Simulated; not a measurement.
# Si2Pd2Th, PBEsol: a self-consistent calculation at fixed positions

Program: an electronic-structure code (development build), plane waves with its own PAW datasets. The cell is a crystal's, with a point defect. It was generated, and needn't be a real material.

## Input

Lengths are in Å, energies in eV and positions fractional. Keys for the starting density, mixing and convergence are left out.

```yaml
crystal:
  lattice:
    - [-0.014792, 4.217292, 0.008663]
    - [4.163653, -0.014792, 0.016309]
    - [2.055111, 2.090987, -4.980755]
  atoms:
    - { symbol: Si, position: [0.790003, 0.237992, 0.464994] }
    - { symbol: Pd, position: [0.205406, 0.752982, 0.550363] }
    - { symbol: Si, position: [0.420903, 0.415889, 0.177953] }
    - { symbol: Pd, position: [0.626892, 0.601752, 0.76631] }
    - { symbol: Th, position: [0.057177, 0.961537, 0.979365] }
kpoints:
  mp_grid: { grid: [5, 5, 4], shift: [0.5, 0.0, 0.0] }
magnetization:
  spin_polarized: false
scf:
  occupations: { method: cold, width: 0.2175 }
  lower_state_search: "off"
hamiltonian:
  pseudopotentials: { kind: paw }
  xc: pbesol
basis:
  ecutwfc: 420
```

## Result

- Free energy: -28114.1217 eV per cell, -5622.8243 eV per atom (its zero depends on the PAW datasets)
- Energy extrapolated to zero smearing: -28114.1228 eV per cell
- Valence electrons: 56
- k-points at the start of the run: 51
- Spin: not polarised

Electrons near each atom are the smooth valence density's integral over a sphere (radii in Å: Si 1.40, Pd 1.40, Th 1.40). The spheres may overlap, only waves up to 11 Å⁻¹ are summed, and the values aren't ionic charges.

| Atom | Electrons |
|---|---|
| Si 1 | 3.41 |
| Pd 2 | 17.71 |
| Si 3 | 4.00 |
| Pd 4 | 18.08 |
| Th 5 | 8.62 |

Long-wave Fourier components of the smooth valence density, as its integral over the cell times exp(-iG·r), in electrons:

| h k l | d, Å | Re | Im |
|---|---|---|---|
| 0 0 1 | 4.993 | -6.58 | 18.1 |
| 1 0 0 | 3.891 | -1.49 | -4.60 |
| 1 0 1 | 3.879 | -6.14 | 3.09 |
| 0 1 0 | 3.854 | -6.61 | 20.5 |
| 0 1 1 | 3.832 | -10.5 | -18.1 |
| 1 -1 0 | 2.973 | 3.42 | -7.03 |
| 1 1 1 | 2.952 | 3.60 | 0.94 |
| 1 0 -1 | 2.618 | 2.85 | 13.9 |
| 0 1 -1 | 2.610 | 11.0 | -0.72 |
| 1 0 2 | 2.608 | 4.53 | -17.3 |
| 0 1 2 | 2.590 | 15.6 | 1.80 |
| 1 -1 1 | 2.558 | 15.8 | 7.81 |
| 1 -1 -1 | 2.552 | 10.3 | -5.68 |
| 1 1 0 | 2.551 | 14.5 | -7.25 |

This state isn't known to be the ground state.
